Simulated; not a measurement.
# Se4Br4Nd4, PBE: a self-consistent calculation at fixed positions

Program: an electronic-structure code (development build), plane waves with its own PAW datasets. The cell is a known structure type with other elements put in, then strained and with its atoms displaced. It was generated, and needn't be a real material.

## Input

Lengths are in Å, energies in eV and positions fractional. Keys for the starting density, mixing and convergence are left out.

```yaml
crystal:
  lattice:
    - [4.24905, 0.06439, 0.005371]
    - [0.064398, 4.170096, 0.012863]
    - [0.023482, 0.056231, 18.472929]
  atoms:
    - { symbol: Se, position: [0.220452, 0.741315, 0.191564] }
    - { symbol: Se, position: [0.261766, 0.771867, 0.681054] }
    - { symbol: Se, position: [0.770061, 0.274355, 0.812235] }
    - { symbol: Se, position: [0.737912, 0.247322, 0.316119] }
    - { symbol: Br, position: [0.225713, 0.24733, 0.994547] }
    - { symbol: Br, position: [0.265339, 0.248944, 0.496575] }
    - { symbol: Br, position: [0.741174, 0.736405, 0.009188] }
    - { symbol: Br, position: [0.751003, 0.774233, 0.503872] }
    - { symbol: Nd, position: [0.248225, 0.764696, 0.353012] }
    - { symbol: Nd, position: [0.262063, 0.786561, 0.850695] }
    - { symbol: Nd, position: [0.770084, 0.228003, 0.634132] }
    - { symbol: Nd, position: [0.711453, 0.243622, 0.135474] }
kpoints:
  mp_grid: { grid: [4, 4, 1], shift: [0.5, 0.0, 0.0] }
magnetization:
  spin_polarized: false
scf:
  occupations: { method: fermi_dirac }
  lower_state_search: "off"
hamiltonian:
  pseudopotentials: { kind: paw }
  xc: pbe
basis:
  ecutwfc: 420
```

## Result

- Free energy: -62344.5474 eV per cell, -5195.3790 eV per atom (its zero depends on the PAW datasets)
- Energy extrapolated to zero smearing: -62343.1692 eV per cell
- Valence electrons: 148
- k-points at the start of the run: 8
- Spin: not polarised

Electrons near each atom are the smooth valence density's integral over a sphere (radii in Å: Se 1.40, Br 1.40, Nd 1.40). The spheres may overlap, only waves up to 11 Å⁻¹ are summed, and the values aren't ionic charges.

| Atom | Electrons |
|---|---|
| Se 1 | 15.05 |
| Se 2 | 15.06 |
| Se 3 | 15.06 |
| Se 4 | 15.06 |
| Br 5 | 6.09 |
| Br 6 | 6.09 |
| Br 7 | 6.10 |
| Br 8 | 6.10 |
| Nd 9 | 11.42 |
| Nd 10 | 11.41 |
| Nd 11 | 11.42 |
| Nd 12 | 11.40 |

Long-wave Fourier components of the smooth valence density, as its integral over the cell times exp(-iG·r), in electrons:

| h k l | d, Å | Re | Im |
|---|---|---|---|
| 0 0 1 | 18.473 | -1.57 | -0.36 |
| 0 0 2 | 9.236 | -27.3 | -1.06 |
| 0 0 3 | 6.157 | 1.02 | 1.11 |
| 0 0 4 | 4.618 | -17.4 | -6.67 |
| 1 0 0 | 4.247 | 0.50 | -0.13 |
| 0 1 0 | 4.169 | 4.22 | -0.25 |
| 1 0 1 | 4.142 | 0.40 | 1.70 |
| 1 0 -1 | 4.137 | 0.51 | -0.70 |
| 0 1 1 | 4.072 | -2.08 | 1.34 |
| 0 1 -1 | 4.061 | -3.29 | -2.49 |
| 1 0 2 | 3.862 | -3.41 | 2.91 |
| 1 0 -2 | 3.856 | 0.90 | 2.82 |
| 0 1 2 | 3.808 | 4.70 | -3.83 |
| 0 1 -2 | 3.791 | -4.76 | -1.92 |

This state isn't known to be the ground state.
